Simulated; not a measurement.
# Be6Cr2Cs2, LDA: a self-consistent calculation at fixed positions

Program: an electronic-structure code (development build), plane waves with its own PAW datasets. The cell is a known structure type with other elements put in, at an estimated volume. It was generated, and needn't be a real material.

## Input

Lengths are in Å, energies in eV and positions fractional. Keys for the starting density, mixing and convergence are left out.

```yaml
crystal:
  lattice:
    - [3.132285, 5.425275, 0.0]
    - [-3.132285, 5.425275, 0.0]
    - [0.0, 0.0, 5.371282]
  atoms:
    - { symbol: Be, position: [0.1614, 0.6772, 0.2715] }
    - { symbol: Be, position: [0.3228, 0.8386, 0.7715] }
    - { symbol: Be, position: [0.1614, 0.1614, 0.2715] }
    - { symbol: Be, position: [0.8386, 0.3228, 0.7715] }
    - { symbol: Be, position: [0.6772, 0.1614, 0.2715] }
    - { symbol: Be, position: [0.8386, 0.8386, 0.7715] }
    - { symbol: Cr, position: [0.0, 0.0, 0.9954] }
    - { symbol: Cr, position: [0.0, 0.0, 0.4954] }
    - { symbol: Cs, position: [0.3333, 0.3334, 0.75] }
    - { symbol: Cs, position: [0.6666, 0.6667, 0.25] }
kpoints:
  mp_grid: { grid: [4, 4, 4], shift: [0.0, 0.0, 0.0] }
magnetization:
  spin_polarized: false
scf:
  occupations: { method: fermi_dirac }
  lower_state_search: "off"
hamiltonian:
  pseudopotentials: { kind: paw }
  xc: lda
basis:
  ecutwfc: 420
```

## Result

- Free energy: -18171.4937 eV per cell, -1817.1494 eV per atom (its zero depends on the PAW datasets)
- Energy extrapolated to zero smearing: -18171.3232 eV per cell
- Valence electrons: 58
- k-points at the start of the run: 24
- Spin: not polarised

Electrons near each atom are the smooth valence density's integral over a sphere (radii in Å: Be 1.31, Cr 1.40, Cs 1.40). The spheres may overlap, only waves up to 11 Å⁻¹ are summed, and the values aren't ionic charges.

| Atom | Electrons |
|---|---|
| Be 1 | 1.74 |
| Be 2 | 1.74 |
| Be 3 | 1.74 |
| Be 4 | 1.74 |
| Be 5 | 1.74 |
| Be 6 | 1.74 |
| Cr 7 | 13.80 |
| Cr 8 | 13.80 |
| Cs 9 | 6.77 |
| Cs 10 | 6.77 |

Long-wave Fourier components of the smooth valence density, as its integral over the cell times exp(-iG·r), in electrons:

| h k l | d, Å | Re | Im |
|---|---|---|---|
| 0 1 0 | 5.425 | 20.2 | 0.00 |
| 1 0 0 | 5.425 | 20.2 | 0.00 |
| 1 1 0 | 5.425 | 20.2 | 0.00 |
| 0 1 1 | 3.817 | 6.36 | 0.17 |
| 0 1 -1 | 3.817 | -6.36 | 0.18 |
| 1 0 1 | 3.817 | 6.36 | 0.18 |
| 1 0 -1 | 3.817 | -6.36 | 0.17 |
| 1 1 1 | 3.817 | -6.37 | -0.18 |
| 1 1 -1 | 3.817 | 6.37 | -0.18 |
| 1 -1 0 | 3.132 | 24.8 | 0.00 |
| 1 2 0 | 3.132 | 24.8 | 0.00 |
| 2 1 0 | 3.132 | 24.8 | 0.00 |
| 0 2 0 | 2.713 | 13.9 | 0.00 |
| 2 0 0 | 2.713 | 13.9 | 0.00 |

This state isn't known to be the ground state.
